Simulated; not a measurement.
# Sb3CuHf2, PBE: a self-consistent calculation at fixed positions

Program: an electronic-structure code (development build), plane waves with its own PAW datasets. The cell matches entry 1526691 of the Crystallography Open Database, at 1.002 times its volume per atom.

## Input

Lengths are in Å, energies in eV and positions fractional. Keys for the starting density, mixing and convergence are left out.

```yaml
crystal:
  lattice:
    - [3.924095, 0.0, 0.0]
    - [0.0, 3.924095, 0.0]
    - [0.0, 0.0, 8.600169]
  atoms:
    - { symbol: Sb, position: [0.5, 0.5, 0.0] }
    - { symbol: Cu, position: [0.0, 0.0, 0.0] }
    - { symbol: Hf, position: [0.0, 0.5, 0.734] }
    - { symbol: Hf, position: [0.5, 0.0, 0.266] }
    - { symbol: Sb, position: [0.0, 0.5, 0.382] }
    - { symbol: Sb, position: [0.5, 0.0, 0.618] }
kpoints:
  mp_grid: { grid: [5, 5, 2], shift: [0.5, 0.5, 0.5] }
magnetization:
  spin_polarized: false
scf:
  occupations: { method: fermi_dirac }
  lower_state_search: "off"
hamiltonian:
  pseudopotentials: { kind: paw }
  xc: pbe
basis:
  ecutwfc: 420
```

## Result

- Free energy: -57523.4795 eV per cell, -9587.2466 eV per atom (its zero depends on the PAW datasets)
- Energy extrapolated to zero smearing: -57523.4258 eV per cell
- Valence electrons: 116
- k-points at the start of the run: 6
- Spin: not polarised

Electrons near each atom are the smooth valence density's integral over a sphere (radii in Å: Sb 1.40, Cu 1.40, Hf 1.40). The spheres may overlap, only waves up to 11 Å⁻¹ are summed, and the values aren't ionic charges.

| Atom | Electrons |
|---|---|
| Sb 1 | 13.21 |
| Cu 2 | 18.48 |
| Hf 3 | 23.93 |
| Hf 4 | 23.93 |
| Sb 5 | 13.26 |
| Sb 6 | 13.26 |

Long-wave Fourier components of the smooth valence density, as its integral over the cell times exp(-iG·r), in electrons:

| h k l | d, Å | Re | Im |
|---|---|---|---|
| 0 0 1 | 8.600 | 6.77 | 0.00 |
| 0 0 2 | 4.300 | -11.2 | 0.00 |
| 0 1 0 | 3.924 | 5.32 | 0.00 |
| 1 0 0 | 3.924 | 5.32 | 0.00 |
| 0 1 1 | 3.570 | 5.48 | -24.5 |
| 0 1 -1 | 3.570 | 5.48 | 24.5 |
| 1 0 1 | 3.570 | 5.48 | 24.5 |
| 1 0 -1 | 3.570 | 5.48 | -24.5 |
| 0 1 2 | 2.899 | 5.73 | -10.4 |
| 0 1 -2 | 2.899 | 5.73 | 10.4 |
| 1 0 2 | 2.899 | 5.73 | 10.4 |
| 1 0 -2 | 2.899 | 5.73 | -10.4 |
| 0 0 3 | 2.867 | 43.2 | 0.00 |
| 1 1 0 | 2.775 | -27.1 | 0.00 |

This state isn't known to be the ground state.
